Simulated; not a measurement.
# TeK2Cl6, a composed functional: a self-consistent calculation at fixed positions

Program: an electronic-structure code (development build), plane waves with its own PAW datasets. The cell matches entry 1010188 of the Crystallography Open Database, at 0.988 times its volume per atom.

## Input

Lengths are in Å, energies in eV and positions fractional. Keys for the starting density, mixing and convergence are left out.

```yaml
crystal:
  lattice:
    - [0.0, 7.140826, 0.0]
    - [7.140826, 0.0, 0.0]
    - [3.570413, 3.570413, -5.04937]
  atoms:
    - { symbol: Te, position: [0.0, 0.0, 0.0] }
    - { symbol: K, position: [0.25, 0.75, 0.5] }
    - { symbol: K, position: [0.75, 0.25, 0.5] }
    - { symbol: Cl, position: [0.25, 0.25, 0.5] }
    - { symbol: Cl, position: [0.75, 0.75, 0.5] }
    - { symbol: Cl, position: [0.251, 0.251, 0.0] }
    - { symbol: Cl, position: [0.251, 0.749, 0.0] }
    - { symbol: Cl, position: [0.749, 0.749, 0.0] }
    - { symbol: Cl, position: [0.749, 0.251, 0.0] }
kpoints:
  mp_grid: { grid: [2, 2, 2], shift: [0, 0, 0] }
magnetization:
  spin_polarized: false
scf:
  occupations: { method: cold, width: 0.064 }
hamiltonian:
  pseudopotentials: { kind: paw }
  xc:
    exchange: pbe
    correlation: pbe
    exx: [{ coeff: 0.277, omega: 0.532 }, { coeff: 0.103 }]
basis:
  ecutwfc: 420
```

## Result

The hybrid ran on the mesh above. Its free energy and density were then corrected to a 3×3×4 mesh, by adding the change that a PBE run showed between the two meshes.

- Free energy: -16554.3673 eV per cell, -1839.3741 eV per atom (its zero depends on the PAW datasets)
- Valence electrons: 76
- k-points at the start of the run: 4
- Spin: not polarised

Electrons near each atom are the smooth valence density's integral over a sphere (radii in Å: Te 1.40, K 1.40, Cl 1.28). The spheres may overlap, only waves up to 11 Å⁻¹ are summed, and the values aren't ionic charges.

| Atom | Electrons |
|---|---|
| Te 1 | 13.83 |
| K 2 | 7.78 |
| K 3 | 7.78 |
| Cl 4 | 6.22 |
| Cl 5 | 6.22 |
| Cl 6 | 6.21 |
| Cl 7 | 6.21 |
| Cl 8 | 6.21 |
| Cl 9 | 6.21 |

Long-wave Fourier components of the smooth valence density, as its integral over the cell times exp(-iG·r), in electrons:

| h k l | d, Å | Re | Im |
|---|---|---|---|
| 0 1 0 | 5.830 | 13.1 | 0.00 |
| 0 1 1 | 5.830 | 13.1 | 0.00 |
| 1 0 0 | 5.830 | 13.1 | 0.00 |
| 1 0 1 | 5.830 | 13.1 | 0.00 |
| 0 0 1 | 5.049 | 9.76 | 0.00 |
| 1 1 1 | 5.049 | 9.76 | 0.00 |
| 1 -1 0 | 5.049 | 9.76 | 0.00 |
| 1 1 0 | 3.570 | 13.2 | 0.00 |
| 1 1 2 | 3.570 | 13.2 | 0.00 |
| 1 -1 1 | 3.570 | 13.2 | 0.00 |
| 1 -1 -1 | 3.570 | 13.2 | 0.00 |
| 0 2 1 | 3.570 | 13.2 | 0.00 |
| 2 0 1 | 3.570 | 13.2 | 0.00 |
| 0 1 2 | 3.045 | 9.20 | 0.00 |

This state isn't known to be the ground state.
